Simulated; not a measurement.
# V2As2, LDA +U: a self-consistent calculation at fixed positions

Program: an electronic-structure code (development build), plane waves with its own PAW datasets. The cell is a known structure type with other elements put in, at an estimated volume. It was generated, and needn't be a real material.

## Input

Lengths are in Å, energies in eV and positions fractional. Keys for the starting density, mixing and convergence are left out.

```yaml
crystal:
  lattice:
    - [2.84333928, 2.84333928, 0.0]
    - [-2.84333928, 2.84333928, 0.0]
    - [0.0, 0.0, 5.68667856]
  atoms:
    - { symbol: V, position: [0.0, 0.0, 0.0], spin: 2.0 }
    - { symbol: V, position: [0.5, 0.5, 0.5], spin: 2.0 }
    - { symbol: As, position: [0.5, 0.0, 0.25] }
    - { symbol: As, position: [0.0, 0.5, 0.75] }
kpoints:
  mp_grid: { grid: [5, 5, 3], shift: [0.5, 0.5, 0.5] }
magnetization:
  spin_polarized: true
scf:
  occupations: { method: fermi_dirac, width: 0.0233 }
hamiltonian:
  pseudopotentials: { kind: paw }
  xc: lda
  hubbard:
    projectors: all-electron-ortho-atomic
    sites: [{ species: V, l: d, u_eff: 5.74 }]
basis:
  ecutwfc: 420
```

## Result

- Free energy: -15258.6145 eV per cell, -3814.6536 eV per atom (its zero depends on the PAW datasets)
- Energy extrapolated to zero smearing: -15258.6135 eV per cell
- Valence electrons: 56
- k-points at the start of the run: 38 (the crystal's symmetry wasn't imposed)
- Spin: collinear
- Total spin moment of the cell: about 4.0 μB

Electrons near each atom are the smooth valence density's integral over a sphere (radii in Å: V 1.40, As 1.40). The spheres may overlap, only waves up to 11 Å⁻¹ are summed, and the values aren't ionic charges. The spin moments are the program's own, from other spheres that don't overlap.

| Atom | Electrons | Spin moment, μB |
|---|---|---|
| V 1 | 12.03 | 2.12 |
| V 2 | 12.05 | 2.22 |
| As 3 | 14.38 | -0.30 |
| As 4 | 14.37 | -0.31 |

Long-wave Fourier components of the smooth valence density, as its integral over the cell times exp(-iG·r), in electrons:

| h k l | d, Å | Re | Im |
|---|---|---|---|
| 0 0 1 | 5.687 | -0.03 | 0.01 |
| 1 0 0 | 4.021 | -0.03 | 0.01 |
| 0 1 0 | 4.021 | -0.02 | -0.02 |
| 0 1 1 | 3.283 | 17.6 | -21.4 |
| 0 1 -1 | 3.283 | 17.5 | 21.6 |
| 1 0 1 | 3.283 | 17.6 | 21.5 |
| 1 0 -1 | 3.283 | 17.5 | -21.4 |
| 0 0 2 | 2.843 | -3.53 | -0.04 |
| 1 1 0 | 2.843 | -3.52 | 0.05 |
| 1 -1 0 | 2.843 | -3.43 | -0.03 |
| 1 1 1 | 2.543 | -0.06 | 0.00 |
| 1 1 -1 | 2.543 | -0.03 | -0.02 |
| 1 -1 1 | 2.543 | 0.03 | 0.02 |
| 1 -1 -1 | 2.543 | 0.03 | 0.03 |

This state isn't known to be the ground state.
